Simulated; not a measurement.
# Se4Fe2, PBE with spin-orbit coupling: a self-consistent calculation at fixed positions

Program: an electronic-structure code (development build), plane waves with its own PAW datasets. The cell is a crystal's, with a point defect. It was generated, and needn't be a real material.

## Input

Lengths are in Å, energies in eV and positions fractional. Keys for the starting density, mixing and convergence are left out.

```yaml
crystal:
  lattice:
    - [4.783544, 0.070436, -0.083752]
    - [0.084847, 5.80885, 0.018649]
    - [-0.062522, 0.011557, 3.630674]
  atoms:
    - { symbol: Se, position: [0.016643, 0.961841, 0.979934] }
    - { symbol: Fe, position: [0.46825, 0.471109, 0.550709], spin: 4, spin_axis: [-0.01722, 0.00318, 0.99985] }
    - { symbol: Se, position: [0.19794, 0.3828, 0.928419] }
    - { symbol: Se, position: [0.79039, 0.614434, 0.009377] }
    - { symbol: Fe, position: [0.733553, 0.158879, 0.4772], spin: 4, spin_axis: [-0.01722, 0.00318, 0.99985] }
    - { symbol: Se, position: [0.299477, 0.856135, 0.494108] }
kpoints:
  mp_grid: { grid: [4, 3, 5], shift: [0.5, 0.0, 0.5] }
magnetization:
  noncollinear: true
  spin_orbit: true
scf:
  occupations: { method: fermi_dirac, width: 0.0182 }
hamiltonian:
  pseudopotentials: { kind: paw_fr }
  xc: pbe
total_charge: -2
basis:
  ecutwfc: 420
```

## Result

- Free energy: -30804.4037 eV per cell, -5134.0673 eV per atom (its zero depends on the PAW datasets)
- Energy extrapolated to zero smearing: -30804.4008 eV per cell
- Valence electrons: 98
- k-points at the start of the run: 60
- Spin: spinor wavefunctions
- Total spin moment of the cell: about (-2.1, 0.9, 0.7) μB

Electrons near each atom are the smooth valence density's integral over a sphere (radii in Å: Se 1.40, Fe 1.40). The spheres may overlap, only waves up to 11 Å⁻¹ are summed, and the values aren't ionic charges. The spin moments are the program's own, under a smooth weight round each atom that overlaps its neighbours', so an atom can show some of a neighbour's spin and they needn't add up to the total.

| Atom | Electrons | Spin moment (x, y, z), μB |
|---|---|---|
| Se 1 | 15.74 | 0.03, -0.01, -0.01 |
| Fe 2 | 16.80 | -0.21, 0.07, 0.09 |
| Se 3 | 15.80 | 0.01, 0.00, 0.00 |
| Se 4 | 15.51 | 0.01, -0.01, 0.00 |
| Fe 5 | 15.79 | -1.87, 0.80, 0.62 |
| Se 6 | 15.56 | 0.02, -0.01, -0.01 |

Long-wave Fourier components of the smooth valence density, as its integral over the cell times exp(-iG·r), in electrons:

| h k l | d, Å | Re | Im |
|---|---|---|---|
| 0 1 0 | 5.807 | -5.07 | -0.51 |
| 1 0 0 | 4.780 | 1.82 | -2.93 |
| 1 1 0 | 3.745 | 20.0 | 3.34 |
| 1 -1 0 | 3.638 | 11.7 | -2.05 |
| 0 0 1 | 3.629 | -1.74 | 7.82 |
| 0 1 1 | 3.087 | -4.23 | -0.34 |
| 0 1 -1 | 3.068 | -10.1 | 12.7 |
| 1 0 -1 | 2.940 | 24.3 | 1.95 |
| 0 2 0 | 2.903 | 15.3 | 9.09 |
| 1 0 1 | 2.843 | 37.7 | 0.70 |
| 1 1 -1 | 2.636 | -26.1 | -1.74 |
| 1 -1 -1 | 2.610 | 29.2 | -13.0 |
| 1 1 1 | 2.577 | -32.1 | -2.25 |
| 1 -1 1 | 2.530 | 21.6 | 2.26 |

This state isn't known to be the ground state.
